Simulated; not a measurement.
# LaS2Rb, a composed functional: a self-consistent calculation at fixed positions

Program: an electronic-structure code (development build), plane waves with its own PAW datasets. The cell is a slab in vacuum. It was generated, and needn't be a real material.

## Input

Lengths are in Å, energies in eV and positions fractional. Keys for the starting density, mixing and convergence are left out.

```yaml
crystal:
  lattice:
    - [9.097946, 0.0, 0.0]
    - [-0.00112, 4.367388, 0.0]
    - [0.0, 0.0, 10.746857]
  atoms:
    - { symbol: La, position: [0.622186, 0.744877, 0.156988] }
    - { symbol: S, position: [0.787298, 0.246744, 0.167008] }
    - { symbol: S, position: [0.385792, 0.338775, 0.12237] }
    - { symbol: Rb, position: [0.128448, 0.670468, 0.140815] }
kpoints:
  mp_grid: { grid: [2, 4, 1], shift: [0.0, 0.0, 0.0] }
magnetization:
  spin_polarized: false
scf:
  occupations: { method: gaussian, width: 0.0281 }
  lower_state_search: "off"
hamiltonian:
  pseudopotentials: { kind: paw }
  xc: { exchange: r2scan, correlation: pbe }
basis:
  ecutwfc: 500
```

## Result

- Free energy: -11359.2234 eV per cell, -2839.8058 eV per atom (its zero depends on the PAW datasets)
- Energy extrapolated to zero smearing: -11359.2234 eV per cell
- Valence electrons: 32
- k-points at the start of the run: 6
- Spin: not polarised

Electrons near each atom are the smooth valence density's integral over a sphere (radii in Å: La 1.40, S 1.32, Rb 1.40). The spheres may overlap, only waves up to 11 Å⁻¹ are summed, and the values aren't ionic charges.

| Atom | Electrons |
|---|---|
| La 1 | 8.18 |
| S 2 | 5.44 |
| S 3 | 5.33 |
| Rb 4 | 7.51 |

Long-wave Fourier components of the smooth valence density, as the integral over the cell of the density times exp(-iG·r), in electrons:

| h k l | d, Å | Re | Im |
|---|---|---|---|
| 0 0 1 | 10.747 | 17.8 | -23.8 |
| 1 0 0 | 9.098 | -4.32 | 2.46 |
| 1 0 1 | 6.944 | 0.32 | 2.80 |
| 1 0 -1 | 6.944 | -5.48 | -3.05 |
| 0 0 2 | 5.373 | -6.68 | -23.0 |
| 1 0 2 | 4.627 | 1.21 | -0.48 |
| 1 0 -2 | 4.627 | -0.39 | -6.13 |
| 2 0 0 | 4.549 | -3.44 | -5.88 |
| 0 1 0 | 4.367 | -5.34 | 3.19 |
| 2 0 1 | 4.189 | -6.39 | -0.16 |
| 2 0 -1 | 4.189 | 3.48 | -5.92 |
| 0 1 1 | 4.046 | -0.63 | 5.54 |
| 0 1 -1 | 4.046 | -6.07 | -1.89 |
| 1 -1 0 | 3.938 | -1.32 | 2.23 |

This state isn't known to be the ground state.
